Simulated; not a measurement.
# OLi2, a composed functional: a self-consistent calculation at fixed positions

Program: an electronic-structure code (development build), plane waves with its own PAW datasets. The cell matches entry 1514088 of the Crystallography Open Database, at 0.982 times its volume per atom.

## Input

Lengths are in Å, energies in eV and positions fractional. Keys for the starting density, mixing and convergence are left out.

```yaml
crystal:
  lattice:
    - [1.80083678, 1.0397149, 2.640303]
    - [-1.80083678, 1.0397149, 2.640303]
    - [0.0, -2.0794298, 2.640303]
  atoms:
    - { symbol: O, position: [0.0, 0.0, 0.0] }
    - { symbol: Li, position: [0.25, 0.25, 0.25] }
    - { symbol: Li, position: [0.75, 0.75, 0.75] }
kpoints:
  mp_grid: { grid: [6, 6, 6], shift: [0.0, 0.0, 0.0] }
magnetization:
  spin_polarized: false
scf:
  occupations: { method: fermi_dirac }
  lower_state_search: "off"
hamiltonian:
  pseudopotentials: { kind: paw }
  xc: { exchange: { b88: 0.5, rpbe: 0.5 }, correlation: pbe }
basis:
  ecutwfc: 420
```

## Result

- Free energy: -982.1432 eV per cell, -327.3811 eV per atom (its zero depends on the PAW datasets)
- Energy extrapolated to zero smearing: -982.1432 eV per cell
- Valence electrons: 12
- k-points at the start of the run: 32
- Spin: not polarised

Electrons near each atom are the smooth valence density's integral over a sphere (radii in Å: O 0.95, Li 1.40). The spheres may overlap, only waves up to 11 Å⁻¹ are summed, and the values aren't ionic charges.

| Atom | Electrons |
|---|---|
| O 1 | 5.64 |
| Li 2 | 3.19 |
| Li 3 | 3.19 |

Long-wave Fourier components of the smooth valence density, as its integral over the cell times exp(-iG·r), in electrons:

| h k l | d, Å | Re | Im |
|---|---|---|---|
| 0 1 0 | 2.902 | 4.54 | 0.00 |
| 1 0 0 | 2.902 | 4.54 | 0.00 |
| 0 0 1 | 2.902 | 4.54 | 0.00 |
| 1 1 1 | 2.640 | 4.15 | 0.00 |
| 0 1 1 | 2.450 | 0.48 | 0.00 |
| 1 0 1 | 2.450 | 0.48 | 0.00 |
| 1 1 0 | 2.450 | 0.48 | 0.00 |
| 0 1 -1 | 1.801 | 5.33 | 0.00 |
| 1 0 -1 | 1.801 | 5.33 | 0.00 |
| 1 -1 0 | 1.801 | 5.33 | 0.00 |
| 1 2 1 | 1.672 | 4.84 | 0.00 |
| 2 1 1 | 1.672 | 4.84 | 0.00 |
| 1 1 2 | 1.672 | 4.84 | 0.00 |
| 1 -1 1 | 1.530 | 1.80 | 0.00 |

This state isn't known to be the ground state.
